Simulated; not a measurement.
# Lu6WSi2, a composed functional: a self-consistent calculation at fixed positions

Program: an electronic-structure code (development build), plane waves with its own PAW datasets. The cell is a known structure type with other elements put in, at an estimated volume. It was generated, and needn't be a real material.

## Input

Lengths are in Å, energies in eV and positions fractional. Keys for the starting density, mixing and convergence are left out.

```yaml
crystal:
  lattice:
    - [3.781546, 6.549828, 0.0]
    - [-3.781546, 6.549828, 0.0]
    - [0.0, 0.0, 4.063196]
  atoms:
    - { symbol: Lu, position: [0.2407, 0.7593, 0.0] }
    - { symbol: Lu, position: [0.7593, 0.0, 0.0] }
    - { symbol: Lu, position: [0.0, 0.2407, 0.0] }
    - { symbol: W, position: [0.0, 0.0, 0.5] }
    - { symbol: Lu, position: [0.6041, 0.3959, 0.5] }
    - { symbol: Lu, position: [0.3959, 0.0, 0.5] }
    - { symbol: Lu, position: [0.0, 0.6041, 0.5] }
    - { symbol: Si, position: [0.3333, 0.3334, 0.0] }
    - { symbol: Si, position: [0.6667, 0.6666, 0.0] }
kpoints:
  mp_grid: { grid: [2, 2, 3], shift: [0, 0, 0] }
magnetization:
  spin_polarized: false
scf:
  occupations: { method: fermi_dirac }
hamiltonian:
  pseudopotentials: { kind: paw }
  xc:
    exchange: pbe
    correlation: pbe
    exx: [{ coeff: 0.154, omega: 0.615 }, { coeff: 0.138 }]
basis:
  ecutwfc: 420
```

## Result

The hybrid ran on the mesh above. Its free energy and density were then corrected to a 3×3×5 mesh, by adding the change that a PBE run showed between the two meshes.

- Free energy: -100044.1603 eV per cell, -11116.0178 eV per atom (its zero depends on the PAW datasets)
- Valence electrons: 172
- k-points at the start of the run: 6
- Spin: not polarised

Electrons near each atom are the smooth valence density's integral over a sphere (radii in Å: Lu 1.40, W 1.40, Si 1.40). The spheres may overlap, only waves up to 11 Å⁻¹ are summed, and the values aren't ionic charges.

| Atom | Electrons |
|---|---|
| Lu 1 | 23.14 |
| Lu 2 | 23.14 |
| Lu 3 | 23.14 |
| W 4 | 12.84 |
| Lu 5 | 22.84 |
| Lu 6 | 22.84 |
| Lu 7 | 22.84 |
| Si 8 | 3.34 |
| Si 9 | 3.34 |

Long-wave Fourier components of the smooth valence density, as its integral over the cell times exp(-iG·r), in electrons:

| h k l | d, Å | Re | Im |
|---|---|---|---|
| 0 1 0 | 6.550 | 21.1 | 0.00 |
| 1 0 0 | 6.550 | 21.1 | 0.00 |
| 1 1 0 | 6.550 | 21.1 | 0.00 |
| 0 0 1 | 4.063 | -5.41 | 0.00 |
| 1 -1 0 | 3.781 | -29.4 | -5.82 |
| 1 2 0 | 3.781 | -29.4 | -5.82 |
| 2 1 0 | 3.781 | -29.4 | 5.82 |
| 0 1 1 | 3.453 | 21.4 | 0.00 |
| 0 1 -1 | 3.453 | 21.4 | 0.00 |
| 1 0 1 | 3.453 | 21.4 | 0.00 |
| 1 0 -1 | 3.453 | 21.4 | 0.00 |
| 1 1 1 | 3.453 | 21.4 | 0.00 |
| 1 1 -1 | 3.453 | 21.4 | 0.00 |
| 0 2 0 | 3.275 | 16.2 | 0.00 |

This state isn't known to be the ground state.
